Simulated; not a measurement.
# HfO2H2, PBE: a self-consistent calculation at fixed positions

Program: an electronic-structure code (development build), plane waves with its own PAW datasets. The cell is a known structure type with other elements put in, then strained and with its atoms displaced. It was generated, and needn't be a real material.

## Input

Lengths are in Å, energies in eV and positions fractional. Keys for the starting density, mixing and convergence are left out.

```yaml
crystal:
  lattice:
    - [1.702739, 2.898309, -0.004534]
    - [-1.729495, 2.913757, 0.031052]
    - [-0.049054, 0.021104, 4.70893]
  atoms:
    - { symbol: Hf, position: [0.01413, 0.027941, 0.002254] }
    - { symbol: O, position: [0.29992, 0.395852, 0.235121] }
    - { symbol: O, position: [0.689217, 0.613729, 0.756522] }
    - { symbol: H, position: [0.387482, 0.356514, 0.436537] }
    - { symbol: H, position: [0.685849, 0.67731, 0.582357] }
kpoints:
  mp_grid: { grid: [6, 6, 4], shift: [0.5, 0.5, 0.5] }
magnetization:
  spin_polarized: false
scf:
  occupations: { method: fermi_dirac, width: 0.0711 }
  lower_state_search: "off"
hamiltonian:
  pseudopotentials: { kind: paw }
  xc: pbe
basis:
  ecutwfc: 420
```

## Result

- Free energy: -16887.9744 eV per cell, -3377.5949 eV per atom (its zero depends on the PAW datasets)
- Energy extrapolated to zero smearing: -16887.9573 eV per cell
- Valence electrons: 40
- k-points at the start of the run: 72
- Spin: not polarised

Electrons near each atom are the smooth valence density's integral over a sphere (radii in Å: Hf 1.40, O 0.95, H 0.66). The spheres may overlap, only waves up to 11 Å⁻¹ are summed, and the values aren't ionic charges.

| Atom | Electrons |
|---|---|
| Hf 1 | 24.19 |
| O 2 | 5.90 |
| O 3 | 6.03 |
| H 4 | 1.02 |
| H 5 | 1.45 |

Long-wave Fourier components of the smooth valence density, as its integral over the cell times exp(-iG·r), in electrons:

| h k l | d, Å | Re | Im |
|---|---|---|---|
| 0 0 1 | 4.708 | 20.9 | -0.18 |
| 0 1 0 | 2.967 | 9.69 | -2.77 |
| 1 0 0 | 2.943 | 13.6 | -1.47 |
| 1 1 0 | 2.906 | 13.2 | -4.37 |
| 0 1 1 | 2.536 | 9.89 | -2.93 |
| 1 0 -1 | 2.511 | 23.1 | -1.19 |
| 0 1 -1 | 2.485 | 20.2 | -2.70 |
| 1 1 1 | 2.483 | 22.3 | -4.19 |
| 1 0 1 | 2.481 | 7.68 | -2.06 |
| 1 1 -1 | 2.463 | 7.00 | -3.51 |
| 0 0 2 | 2.354 | 7.44 | -0.89 |
| 0 1 2 | 1.865 | 15.1 | -2.23 |
| 1 0 -2 | 1.850 | 12.9 | -0.68 |
| 1 1 2 | 1.837 | 12.3 | -2.74 |

This state isn't known to be the ground state.
